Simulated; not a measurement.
# SeGd2O2, PBE0: a self-consistent calculation at fixed positions

Program: an electronic-structure code (development build), plane waves with its own PAW datasets. The cell is a known structure type with other elements put in, then strained and with its atoms displaced. It was generated, and needn't be a real material.

## Input

Lengths are in Å, energies in eV and positions fractional. Keys for the starting density, mixing and convergence are left out.

```yaml
crystal:
  lattice:
    - [1.911691, 3.320202, -0.12423]
    - [-1.915477, 3.322387, -0.16794]
    - [0.076879, -0.296691, 6.811212]
  atoms:
    - { symbol: Se, position: [0.998402, 0.995299, 0.990265] }
    - { symbol: Gd, position: [0.326902, 0.306692, 0.285179], spin: 7.0 }
    - { symbol: Gd, position: [0.636251, 0.654525, 0.69987], spin: 7.0 }
    - { symbol: O, position: [0.338604, 0.335656, 0.616435] }
    - { symbol: O, position: [0.660599, 0.674688, 0.376453] }
kpoints:
  mp_grid: { grid: [3, 3, 2], shift: [0, 0, 0] }
magnetization:
  spin_polarized: true
scf:
  occupations: { method: fermi_dirac }
  lower_state_search: full
hamiltonian:
  pseudopotentials: { kind: paw }
  xc: pbe0
basis:
  ecutwfc: 420
```

## Result

The hybrid ran on the mesh above. Its free energy and density were then corrected to a 5×5×3 mesh, by adding the change that a PBE run showed between the two meshes.

- Free energy: -25282.0321 eV per cell, -5056.4064 eV per atom (its zero depends on the PAW datasets)
- Valence electrons: 64
- k-points at the start of the run: 10
- Spin: collinear
- Total spin moment of the cell: about 0.0 μB

Electrons near each atom are the smooth valence density's integral over a sphere (radii in Å: Se 1.40, Gd 1.40, O 0.95). The spheres may overlap, only waves up to 11 Å⁻¹ are summed, and the values aren't ionic charges. The spin moments are the program's own, from other spheres that don't overlap.

| Atom | Electrons | Spin moment, μB |
|---|---|---|
| Se 1 | 15.28 | 0.00 |
| Gd 2 | 15.79 | -6.84 |
| Gd 3 | 15.88 | 6.77 |
| O 4 | 5.81 | -0.01 |
| O 5 | 5.79 | 0.02 |

Long-wave Fourier components of the smooth valence density, as its integral over the cell times exp(-iG·r), in electrons:

| h k l | d, Å | Re | Im |
|---|---|---|---|
| 0 0 1 | 6.790 | -1.87 | 0.34 |
| 0 0 2 | 3.395 | -7.23 | -0.39 |
| 1 0 0 | 3.314 | -6.22 | -1.35 |
| 0 1 0 | 3.313 | -3.44 | -0.74 |
| 1 1 0 | 3.312 | -3.52 | -1.91 |
| 1 1 -1 | 3.085 | 5.04 | -3.65 |
| 0 1 -1 | 3.054 | 29.5 | 1.31 |
| 1 0 -1 | 3.007 | 29.0 | 0.83 |
| 1 0 1 | 2.950 | 6.55 | -1.17 |
| 0 1 1 | 2.906 | 4.63 | -1.64 |
| 1 1 1 | 2.879 | 27.2 | 6.55 |
| 1 1 -2 | 2.482 | 17.0 | 1.88 |
| 0 1 -2 | 2.450 | 14.9 | -1.42 |
| 1 0 -2 | 2.401 | 16.4 | -1.28 |

This state isn't known to be the ground state.
